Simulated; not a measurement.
# Eu4N4Cl4C2, PBE: a self-consistent calculation at fixed positions

Program: an electronic-structure code (development build), plane waves with its own PAW datasets. The cell is strained, with displaced atoms. It was generated, and needn't be a real material.

## Input

Lengths are in Å, energies in eV and positions fractional. Keys for the starting density, mixing and convergence are left out.

```yaml
crystal:
  lattice:
    - [4.56997, 6.073894, 0.08854]
    - [4.684305, -2.111308, 0.096123]
    - [0.775886, 4.085423, -6.903071]
  atoms:
    - { symbol: Eu, position: [0.024736, 0.617721, 0.270902] }
    - { symbol: Eu, position: [0.524887, 0.109265, 0.265521] }
    - { symbol: Eu, position: [0.467535, 0.900825, 0.73249] }
    - { symbol: Eu, position: [0.975022, 0.389014, 0.73397] }
    - { symbol: "N", position: [0.279484, 0.951952, 0.561026] }
    - { symbol: "N", position: [0.778457, 0.448372, 0.55249] }
    - { symbol: "N", position: [0.213894, 0.558683, 0.452434] }
    - { symbol: "N", position: [0.72155, 0.051179, 0.440403] }
    - { symbol: Cl, position: [0.26817, 0.477376, 0.847344] }
    - { symbol: Cl, position: [0.7599, 0.982101, 0.855847] }
    - { symbol: Cl, position: [0.232495, 0.025198, 0.145015] }
    - { symbol: Cl, position: [0.739919, 0.508117, 0.143098] }
    - { symbol: C, position: [0.263673, 0.737511, 0.486672] }
    - { symbol: C, position: [0.746657, 0.258148, 0.500659] }
kpoints:
  mp_grid: { grid: [3, 4, 3], shift: [0.5, 0.5, 0.0] }
magnetization:
  spin_polarized: false
scf:
  occupations: { method: fermi_dirac }
  lower_state_search: "off"
hamiltonian:
  pseudopotentials: { kind: paw }
  xc: pbe
basis:
  ecutwfc: 420
```

## Result

- Free energy: -41413.0985 eV per cell, -2958.0785 eV per atom (its zero depends on the PAW datasets)
- Energy extrapolated to zero smearing: -41411.3420 eV per cell
- Valence electrons: 124
- k-points at the start of the run: 18
- Spin: not polarised

Electrons near each atom are the smooth valence density's integral over a sphere (radii in Å: Eu 1.40, N 1.02, Cl 1.28, C 1.06). The spheres may overlap, only waves up to 11 Å⁻¹ are summed, and the values aren't ionic charges.

| Atom | Electrons |
|---|---|
| Eu 1 | 14.83 |
| Eu 2 | 14.82 |
| Eu 3 | 14.84 |
| Eu 4 | 14.82 |
| N 5 | 5.37 |
| N 6 | 5.59 |
| N 7 | 5.63 |
| N 8 | 5.45 |
| Cl 9 | 6.29 |
| Cl 10 | 6.29 |
| Cl 11 | 6.29 |
| Cl 12 | 6.29 |
| C 13 | 5.69 |
| C 14 | 5.77 |

Long-wave Fourier components of the smooth valence density, as its integral over the cell times exp(-iG·r), in electrons:

| h k l | d, Å | Re | Im |
|---|---|---|---|
| 0 0 1 | 6.915 | -16.3 | 0.15 |
| 1 0 1 | 6.645 | 0.93 | 0.13 |
| 1 0 0 | 6.423 | -0.09 | -0.54 |
| 0 1 0 | 4.825 | 0.79 | -0.90 |
| 1 1 0 | 4.632 | -26.3 | 0.33 |
| 0 1 -1 | 4.584 | -0.39 | -0.71 |
| 1 1 1 | 4.039 | 21.9 | -1.29 |
| 1 0 2 | 3.988 | -0.49 | 1.67 |
| 1 0 -1 | 3.844 | -1.12 | 0.63 |
| 1 -1 1 | 3.782 | -12.7 | -0.40 |
| 2 0 1 | 3.705 | -15.7 | -0.59 |
| 1 1 -1 | 3.682 | -29.4 | 0.53 |
| 0 1 1 | 3.532 | 1.56 | -0.82 |
| 0 0 2 | 3.457 | -30.2 | 0.40 |

This state isn't known to be the ground state.
